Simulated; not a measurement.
# S4Tl3Ta, ωPBEh: a self-consistent calculation at fixed positions

Program: an electronic-structure code (development build), plane waves with its own PAW datasets. The cell is strained, with displaced atoms. It was generated, and needn't be a real material.

## Input

Lengths are in Å, energies in eV and positions fractional. Keys for the starting density, mixing and convergence are left out.

```yaml
crystal:
  lattice:
    - [-3.729159, 3.810576, 3.789085]
    - [4.108025, -3.762809, 4.120184]
    - [3.623172, 3.656821, -3.741317]
  atoms:
    - { symbol: S, position: [0.374021, 0.378067, 0.376672] }
    - { symbol: S, position: [0.635854, 0.000204, 0.003179] }
    - { symbol: S, position: [0.999398, 0.989935, 0.644108] }
    - { symbol: S, position: [0.999205, 0.64885, 0.017141] }
    - { symbol: Tl, position: [0.989691, 0.499126, 0.496824] }
    - { symbol: Tl, position: [0.502275, 0.996089, 0.496329] }
    - { symbol: Tl, position: [0.514023, 0.494808, 0.012443] }
    - { symbol: Ta, position: [0.99586, 0.99669, 0.995723] }
kpoints:
  mp_grid: { grid: [2, 2, 2], shift: [0, 0, 0] }
magnetization:
  spin_polarized: false
scf:
  occupations: { method: fermi_dirac }
hamiltonian:
  pseudopotentials: { kind: paw }
  xc: wpbeh
basis:
  ecutwfc: 420
```

## Result

The hybrid ran on the mesh above. Its free energy and density were then corrected to a 4×3×4 mesh, by adding the change that a PBE run showed between the two meshes.

- Free energy: -47847.7093 eV per cell, -5980.9637 eV per atom (its zero depends on the PAW datasets)
- Valence electrons: 76
- k-points at the start of the run: 8
- Spin: not polarised

Electrons near each atom are the smooth valence density's integral over a sphere (radii in Å: S 1.32, Tl 1.40, Ta 1.40). The spheres may overlap, only waves up to 11 Å⁻¹ are summed, and the values aren't ionic charges.

| Atom | Electrons |
|---|---|
| S 1 | 5.19 |
| S 2 | 5.29 |
| S 3 | 5.40 |
| S 4 | 5.26 |
| Tl 5 | 11.14 |
| Tl 6 | 11.15 |
| Tl 7 | 11.14 |
| Ta 8 | 11.05 |

Long-wave Fourier components of the smooth valence density, as the integral over the cell of the density times exp(-iG·r), in electrons:

| h k l | d, Å | Re | Im |
|---|---|---|---|
| 0 1 0 | 5.796 | 3.02 | 0.91 |
| 1 0 0 | 5.459 | 2.73 | 2.24 |
| 1 -1 0 | 5.439 | 3.22 | -1.82 |
| 0 1 -1 | 5.381 | 3.39 | -1.72 |
| 0 0 1 | 5.285 | 2.77 | -1.17 |
| 1 0 -1 | 5.259 | 3.09 | -0.36 |
| 1 1 -1 | 3.940 | 24.6 | 0.47 |
| 1 -1 -1 | 3.851 | 24.4 | -1.45 |
| 1 -1 1 | 3.732 | 23.8 | -0.33 |
| 0 2 -1 | 3.283 | -1.97 | -6.71 |
| 1 1 0 | 3.282 | -1.28 | 7.47 |
| 1 -2 0 | 3.269 | -2.62 | 8.85 |
| 0 1 1 | 3.217 | -0.96 | 8.31 |
| 1 -2 1 | 3.154 | -1.38 | 8.55 |

This state isn't known to be the ground state.
